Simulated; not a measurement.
# LaBa2SbO6, PBE: a self-consistent calculation at fixed positions

Program: an electronic-structure code (development build), plane waves with its own PAW datasets. The cell is a known structure type with other elements put in, then strained and with its atoms displaced. It was generated, and needn't be a real material.

## Input

Lengths are in Å, energies in eV and positions fractional. Keys for the starting density, mixing and convergence are left out.

```yaml
crystal:
  lattice:
    - [-0.003228, 4.388702, 4.37792]
    - [4.377969, -0.003549, 4.378242]
    - [4.376934, 4.387989, -0.002515]
  atoms:
    - { symbol: La, position: [0.517502, 0.49267, 0.505805] }
    - { symbol: Ba, position: [0.242329, 0.250542, 0.249857] }
    - { symbol: Ba, position: [0.766014, 0.744507, 0.741349] }
    - { symbol: Sb, position: [0.993933, 0.005294, 0.993167] }
    - { symbol: O, position: [0.771912, 0.236562, 0.221184] }
    - { symbol: O, position: [0.22747, 0.770904, 0.234967] }
    - { symbol: O, position: [0.241575, 0.759829, 0.771874] }
    - { symbol: O, position: [0.762827, 0.223799, 0.776025] }
    - { symbol: O, position: [0.231024, 0.235659, 0.787714] }
    - { symbol: O, position: [0.758322, 0.760995, 0.246268] }
kpoints:
  mp_grid: { grid: [4, 4, 4], shift: [0.0, 0.5, 0.0] }
magnetization:
  spin_polarized: false
scf:
  occupations: { method: fermi_dirac }
  lower_state_search: "off"
hamiltonian:
  pseudopotentials: { kind: paw }
  xc: pbe
basis:
  ecutwfc: 420
```

## Result

- Free energy: -28048.8930 eV per cell, -2804.8893 eV per atom (its zero depends on the PAW datasets)
- Energy extrapolated to zero smearing: -28048.8930 eV per cell
- Valence electrons: 82
- k-points at the start of the run: 32
- Spin: not polarised

Electrons near each atom are the smooth valence density's integral over a sphere (radii in Å: La 1.40, Ba 1.40, Sb 1.40, O 0.95). The spheres may overlap, only waves up to 11 Å⁻¹ are summed, and the values aren't ionic charges.

| Atom | Electrons |
|---|---|
| La 1 | 8.45 |
| Ba 2 | 7.32 |
| Ba 3 | 7.31 |
| Sb 4 | 13.64 |
| O 5 | 5.68 |
| O 6 | 5.63 |
| O 7 | 5.66 |
| O 8 | 5.72 |
| O 9 | 5.66 |
| O 10 | 5.67 |

Long-wave Fourier components of the smooth valence density, as its integral over the cell times exp(-iG·r), in electrons:

| h k l | d, Å | Re | Im |
|---|---|---|---|
| 0 1 0 | 5.063 | 7.52 | -0.65 |
| 1 0 0 | 5.062 | 8.67 | 1.18 |
| 0 0 1 | 5.061 | 8.72 | 0.54 |
| 1 1 1 | 5.057 | 7.01 | 1.17 |
| 1 0 1 | 4.390 | 17.1 | -1.06 |
| 1 1 0 | 4.379 | 17.1 | -0.54 |
| 0 1 1 | 4.379 | 17.2 | -1.91 |
| 1 -1 0 | 3.102 | 11.5 | 0.23 |
| 0 1 -1 | 3.102 | 11.7 | -2.04 |
| 2 1 1 | 3.099 | 11.2 | -0.81 |
| 1 1 2 | 3.099 | 11.5 | -0.94 |
| 1 0 -1 | 3.097 | 11.7 | -0.84 |
| 1 2 1 | 3.096 | 11.4 | 0.87 |
| 1 -1 1 | 2.647 | 2.92 | 1.50 |

This state isn't known to be the ground state.
